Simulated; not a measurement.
# Pt4H2, PBEsol: a self-consistent calculation at fixed positions

Program: an electronic-structure code (development build), plane waves with its own PAW datasets. The cell is a known structure type with other elements put in, then strained and with its atoms displaced. It was generated, and needn't be a real material.

## Input

Lengths are in Å, energies in eV and positions fractional. Keys for the starting density, mixing and convergence are left out.

```yaml
crystal:
  lattice:
    - [0.021228, 3.225268, 3.217365]
    - [3.245657, 0.03605, 3.202544]
    - [3.256942, 3.221731, 0.024765]
  atoms:
    - { symbol: Pt, position: [0.58527, 0.631765, 0.637369] }
    - { symbol: Pt, position: [0.195731, 0.593118, 0.647451] }
    - { symbol: Pt, position: [0.653674, 0.585135, 0.075097] }
    - { symbol: Pt, position: [0.664266, 0.140208, 0.623263] }
    - { symbol: H, position: [0.998696, 0.010938, 0.983488] }
    - { symbol: H, position: [0.220737, 0.194423, 0.300818] }
kpoints:
  mp_grid: { grid: [5, 5, 5], shift: [0.0, 0.5, 0.5] }
magnetization:
  spin_polarized: false
scf:
  occupations: { method: fermi_dirac }
  lower_state_search: "off"
hamiltonian:
  pseudopotentials: { kind: paw }
  xc: pbesol
basis:
  ecutwfc: 420
```

## Result

- Free energy: -49542.2925 eV per cell, -8257.0487 eV per atom (its zero depends on the PAW datasets)
- Energy extrapolated to zero smearing: -49542.2278 eV per cell
- Valence electrons: 74
- k-points at the start of the run: 63
- Spin: not polarised

Electrons near each atom are the smooth valence density's integral over a sphere (radii in Å: Pt 1.40, H 0.66). The spheres may overlap, only waves up to 11 Å⁻¹ are summed, and the values aren't ionic charges.

| Atom | Electrons |
|---|---|
| Pt 1 | 19.94 |
| Pt 2 | 19.76 |
| Pt 3 | 18.65 |
| Pt 4 | 18.86 |
| H 5 | 0.47 |
| H 6 | 0.48 |

Long-wave Fourier components of the smooth valence density, as its integral over the cell times exp(-iG·r), in electrons:

| h k l | d, Å | Re | Im |
|---|---|---|---|
| 1 1 1 | 3.743 | -19.9 | -11.5 |
| 1 0 0 | 3.711 | -19.6 | 15.2 |
| 0 0 1 | 3.705 | -13.1 | 22.3 |
| 0 1 0 | 3.688 | -21.0 | 12.2 |
| 0 1 1 | 3.241 | -5.82 | -1.69 |
| 1 0 1 | 3.205 | 4.12 | -1.38 |
| 1 1 0 | 3.197 | 9.87 | -1.09 |
| 1 1 2 | 2.290 | 1.22 | -12.1 |
| 1 2 1 | 2.279 | -0.19 | 5.95 |
| 2 1 1 | 2.278 | 2.44 | 0.44 |
| 1 0 -1 | 2.273 | 1.41 | 6.93 |
| 1 -1 0 | 2.267 | 1.42 | 4.86 |
| 0 1 -1 | 2.250 | 0.29 | 4.52 |
| 1 2 2 | 1.959 | 10.4 | -3.76 |

This state isn't known to be the ground state.
